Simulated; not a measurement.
# Rh5, PBE: a self-consistent calculation at fixed positions

Program: an electronic-structure code (development build), plane waves with its own PAW datasets. The cell is a crystal's, with a point defect. It was generated, and needn't be a real material.

## Input

Lengths are in Å, energies in eV and positions fractional. Keys for the starting density, mixing and convergence are left out.

```yaml
crystal:
  lattice:
    - [2.524393, 4.690321, -0.13355]
    - [-2.620276, 4.745679, -0.050006]
    - [-0.064947, -0.082386, 4.105226]
  atoms:
    - { symbol: Rh, position: [0.347047, 0.309571, 0.990152] }
    - { symbol: Rh, position: [0.682895, 0.669008, 0.03541] }
    - { symbol: Rh, position: [0.500242, 0.473288, 0.487367] }
    - { symbol: Rh, position: [0.492016, 0.009451, 0.476847] }
    - { symbol: Rh, position: [0.023906, 0.512558, 0.511467] }
kpoints:
  mp_grid: { grid: [4, 4, 5], shift: [0.5, 0.0, 0.0] }
magnetization:
  spin_polarized: false
scf:
  occupations: { method: fermi_dirac }
  lower_state_search: "off"
hamiltonian:
  pseudopotentials: { kind: paw }
  xc: pbe
basis:
  ecutwfc: 420
```

## Result

- Free energy: -32009.3186 eV per cell, -6401.8637 eV per atom (its zero depends on the PAW datasets)
- Energy extrapolated to zero smearing: -32009.1524 eV per cell
- Valence electrons: 85
- k-points at the start of the run: 40
- Spin: not polarised

Electrons near each atom are the smooth valence density's integral over a sphere (radii in Å: Rh 1.40). The spheres may overlap, only waves up to 11 Å⁻¹ are summed, and the values aren't ionic charges.

| Atom | Electrons |
|---|---|
| Rh 1 | 16.45 |
| Rh 2 | 16.26 |
| Rh 3 | 16.32 |
| Rh 4 | 16.52 |
| Rh 5 | 16.52 |

Long-wave Fourier components of the smooth valence density, as its integral over the cell times exp(-iG·r), in electrons:

| h k l | d, Å | Re | Im |
|---|---|---|---|
| 1 1 0 | 4.714 | -29.5 | 6.02 |
| 0 1 0 | 4.556 | -25.0 | -2.82 |
| 1 0 0 | 4.473 | -26.9 | -1.46 |
| 0 0 1 | 4.101 | -13.2 | -4.08 |
| 1 1 -1 | 3.157 | 0.82 | -5.00 |
| 1 0 -1 | 3.097 | -2.49 | -0.88 |
| 0 1 1 | 3.063 | 4.04 | 0.23 |
| 1 1 1 | 3.035 | -4.18 | -2.79 |
| 0 1 -1 | 3.034 | -0.82 | 1.34 |
| 1 0 1 | 2.954 | 2.99 | 6.56 |
| 1 2 0 | 2.708 | 9.50 | -4.69 |
| 2 1 0 | 2.656 | 10.1 | -0.01 |
| 1 -1 0 | 2.571 | 8.94 | -4.80 |
| 2 2 0 | 2.357 | 18.2 | -0.74 |

This state isn't known to be the ground state.
